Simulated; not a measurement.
# O4K2Lu2, a composed functional: a self-consistent calculation at fixed positions

Program: an electronic-structure code (development build), plane waves with its own PAW datasets. The cell is a known structure type with other elements put in, at an estimated volume. It was generated, and needn't be a real material.

## Input

Lengths are in Å, energies in eV and positions fractional. Keys for the starting density, mixing and convergence are left out.

```yaml
crystal:
  lattice:
    - [4.028333, 0.0, 0.0]
    - [0.0, 4.028333, 0.0]
    - [0.0, 0.0, 8.358976]
  atoms:
    - { symbol: O, position: [0.75, 0.25, 0.0] }
    - { symbol: O, position: [0.25, 0.75, 0.0] }
    - { symbol: K, position: [0.25, 0.25, 0.6598] }
    - { symbol: K, position: [0.75, 0.75, 0.3402] }
    - { symbol: Lu, position: [0.25, 0.25, 0.0768] }
    - { symbol: Lu, position: [0.75, 0.75, 0.9232] }
    - { symbol: O, position: [0.25, 0.25, 0.3188] }
    - { symbol: O, position: [0.75, 0.75, 0.6812] }
kpoints:
  mp_grid: { grid: [3, 3, 1], shift: [0, 0, 0] }
magnetization:
  spin_polarized: false
scf:
  occupations: { method: fermi_dirac }
hamiltonian:
  pseudopotentials: { kind: paw }
  xc: { preset: r2scan0, exx: 0.397 }
basis:
  ecutwfc: 500
```

## Result

The hybrid ran on the mesh above. Its free energy and density were then corrected to a 5×5×2 mesh, by adding the change that an r2SCAN run showed between the two meshes.

- Free energy: -34840.1242 eV per cell, -4355.0155 eV per atom (its zero depends on the PAW datasets)
- Valence electrons: 92
- k-points at the start of the run: 3
- Spin: not polarised

Electrons near each atom are the smooth valence density's integral over a sphere (radii in Å: O 0.95, K 1.40, Lu 1.40). The spheres may overlap, only waves up to 11 Å⁻¹ are summed, and the values aren't ionic charges.

| Atom | Electrons |
|---|---|
| O 1 | 5.94 |
| O 2 | 5.94 |
| K 3 | 7.85 |
| K 4 | 7.85 |
| Lu 5 | 23.59 |
| Lu 6 | 23.59 |
| O 7 | 5.68 |
| O 8 | 5.68 |

Long-wave Fourier components of the smooth valence density, as its integral over the cell times exp(-iG·r), in electrons:

| h k l | d, Å | Re | Im |
|---|---|---|---|
| 0 0 1 | 8.359 | 39.3 | 0.00 |
| 0 0 2 | 4.179 | 21.0 | 0.00 |
| 0 1 1 | 3.629 | -17.2 | 0.00 |
| 0 1 -1 | 3.629 | 17.2 | 0.00 |
| 1 0 1 | 3.629 | -17.2 | 0.00 |
| 1 0 -1 | 3.629 | 17.2 | 0.00 |
| 0 1 2 | 2.900 | -29.9 | 0.00 |
| 0 1 -2 | 2.900 | 29.9 | 0.00 |
| 1 0 2 | 2.900 | -29.9 | 0.00 |
| 1 0 -2 | 2.900 | 29.9 | 0.00 |
| 1 1 0 | 2.849 | -43.1 | 0.00 |
| 1 -1 0 | 2.849 | 43.1 | 0.00 |
| 0 0 3 | 2.786 | 31.1 | 0.00 |
| 1 1 1 | 2.696 | -11.7 | 0.00 |

This state isn't known to be the ground state.
